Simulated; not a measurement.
# I4N4Nb4, r2SCAN: a self-consistent calculation at fixed positions

Program: an electronic-structure code (development build), plane waves with its own PAW datasets. The cell is a known structure type with other elements put in, then strained and with its atoms displaced. It was generated, and needn't be a real material.

## Input

Lengths are in Å, energies in eV and positions fractional. Keys for the starting density, mixing and convergence are left out.

```yaml
crystal:
  lattice:
    - [6.293586, -3.1e-05, 4.9e-05]
    - [-3.1e-05, 6.373466, 2.6e-05]
    - [-1.167847, 3.2e-05, 6.471367]
  atoms:
    - { symbol: I, position: [0.081529, 0.314386, 0.348685] }
    - { symbol: I, position: [0.943023, 0.821412, 0.14692] }
    - { symbol: I, position: [0.955063, 0.6919, 0.650039] }
    - { symbol: I, position: [0.070129, 0.163322, 0.866045] }
    - { symbol: "N", position: [0.421994, 0.754905, 0.466597] }
    - { symbol: "N", position: [0.561237, 0.253723, 0.020944] }
    - { symbol: "N", position: [0.551712, 0.248877, 0.506574] }
    - { symbol: "N", position: [0.433118, 0.747525, 0.003236] }
    - { symbol: Nb, position: [0.310889, 0.050259, 0.219156] }
    - { symbol: Nb, position: [0.733508, 0.550996, 0.28793] }
    - { symbol: Nb, position: [0.703057, 0.970021, 0.791159] }
    - { symbol: Nb, position: [0.303397, 0.461401, 0.706801] }
kpoints:
  mp_grid: { grid: [3, 3, 3], shift: [0.0, 0.5, 0.5] }
magnetization:
  spin_polarized: false
scf:
  occupations: { method: fermi_dirac }
  lower_state_search: "off"
hamiltonian:
  pseudopotentials: { kind: paw }
  xc: r2scan
basis:
  ecutwfc: 500
```

## Result

- Free energy: -49891.9071 eV per cell, -4157.6589 eV per atom (its zero depends on the PAW datasets)
- Energy extrapolated to zero smearing: -49891.7508 eV per cell
- Valence electrons: 140
- k-points at the start of the run: 14
- Spin: not polarised

Electrons near each atom are the smooth valence density's integral over a sphere (radii in Å: I 1.40, N 1.02, Nb 1.40). The spheres may overlap, only waves up to 11 Å⁻¹ are summed, and the values aren't ionic charges.

| Atom | Electrons |
|---|---|
| I 1 | 15.43 |
| I 2 | 15.42 |
| I 3 | 15.36 |
| I 4 | 15.39 |
| N 5 | 4.40 |
| N 6 | 4.43 |
| N 7 | 4.44 |
| N 8 | 4.39 |
| Nb 9 | 11.20 |
| Nb 10 | 11.20 |
| Nb 11 | 11.08 |
| Nb 12 | 11.03 |

Long-wave Fourier components of the smooth valence density, as its integral over the cell times exp(-iG·r), in electrons:

| h k l | d, Å | Re | Im |
|---|---|---|---|
| 0 0 1 | 6.471 | 0.96 | -2.61 |
| 0 1 0 | 6.373 | 3.09 | 0.38 |
| 1 0 0 | 6.194 | 25.0 | -4.20 |
| 1 0 -1 | 4.934 | 1.17 | 2.03 |
| 0 1 1 | 4.541 | 21.3 | 0.41 |
| 0 1 -1 | 4.541 | 22.9 | -1.64 |
| 1 -1 0 | 4.442 | 21.1 | -3.00 |
| 1 1 0 | 4.442 | -20.3 | 4.03 |
| 1 0 1 | 4.124 | 0.54 | 1.79 |
| 1 -1 -1 | 3.901 | 32.2 | 0.38 |
| 1 1 -1 | 3.901 | 35.4 | -7.59 |
| 1 -1 1 | 3.462 | -11.0 | 0.26 |
| 1 1 1 | 3.462 | -13.8 | 3.13 |
| 0 0 2 | 3.236 | -22.5 | 0.80 |

This state isn't known to be the ground state.
